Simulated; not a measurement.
# NaSe6P, r2SCAN: a self-consistent calculation at fixed positions

Program: an electronic-structure code (development build), plane waves with its own PAW datasets. The cell is a known structure type with other elements put in, then strained and with its atoms displaced. It was generated, and needn't be a real material.

## Input

Lengths are in Å, energies in eV and positions fractional. Keys for the starting density, mixing and convergence are left out.

```yaml
crystal:
  lattice:
    - [-0.056901, 4.675687, 4.5488]
    - [4.595763, -0.087239, 4.579138]
    - [4.563774, 4.674035, -0.055249]
  atoms:
    - { symbol: Na, position: [0.457461, 0.525051, 0.509443] }
    - { symbol: Se, position: [0.806496, 0.202276, 0.194896] }
    - { symbol: Se, position: [0.16816, 0.813004, 0.209818] }
    - { symbol: Se, position: [0.211502, 0.802069, 0.784852] }
    - { symbol: Se, position: [0.793603, 0.173191, 0.795772] }
    - { symbol: Se, position: [0.222466, 0.215429, 0.770137] }
    - { symbol: Se, position: [0.831196, 0.770744, 0.223236] }
    - { symbol: P, position: [0.985548, 0.987149, 0.018977] }
kpoints:
  mp_grid: { grid: [4, 4, 4], shift: [0.5, 0.5, 0.0] }
magnetization:
  spin_polarized: false
scf:
  occupations: { method: fermi_dirac, width: 0.1239 }
  lower_state_search: "off"
hamiltonian:
  pseudopotentials: { kind: paw }
  xc: r2scan
basis:
  ecutwfc: 500
```

## Result

- Free energy: -35098.8519 eV per cell, -4387.3565 eV per atom (its zero depends on the PAW datasets)
- Energy extrapolated to zero smearing: -35098.8264 eV per cell
- Valence electrons: 110
- k-points at the start of the run: 32
- Spin: not polarised

Electrons near each atom are the smooth valence density's integral over a sphere (radii in Å: Na 1.40, Se 1.40, P 1.39). The spheres may overlap, only waves up to 11 Å⁻¹ are summed, and the values aren't ionic charges.

| Atom | Electrons |
|---|---|
| Na 1 | 8.45 |
| Se 2 | 15.74 |
| Se 3 | 15.95 |
| Se 4 | 15.55 |
| Se 5 | 15.44 |
| Se 6 | 15.25 |
| Se 7 | 15.97 |
| P 8 | 10.63 |

Long-wave Fourier components of the smooth valence density, as its integral over the cell times exp(-iG·r), in electrons:

| h k l | d, Å | Re | Im |
|---|---|---|---|
| 0 1 0 | 5.412 | 21.2 | 1.98 |
| 1 0 0 | 5.366 | 24.0 | -2.52 |
| 0 0 1 | 5.364 | 15.1 | 0.68 |
| 1 1 1 | 5.280 | 20.0 | -0.40 |
| 1 0 1 | 4.717 | 42.6 | -4.36 |
| 0 1 1 | 4.607 | 41.4 | -0.48 |
| 1 1 0 | 4.591 | 40.4 | 6.81 |
| 1 -1 0 | 3.328 | -3.60 | -2.24 |
| 0 1 -1 | 3.321 | -7.29 | -3.50 |
| 1 1 2 | 3.265 | -7.77 | -5.77 |
| 1 0 -1 | 3.261 | -7.73 | 11.9 |
| 2 1 1 | 3.260 | -3.20 | 0.84 |
| 1 2 1 | 3.243 | -7.37 | 5.31 |
| 1 -1 1 | 2.860 | -16.8 | -3.54 |

This state isn't known to be the ground state.
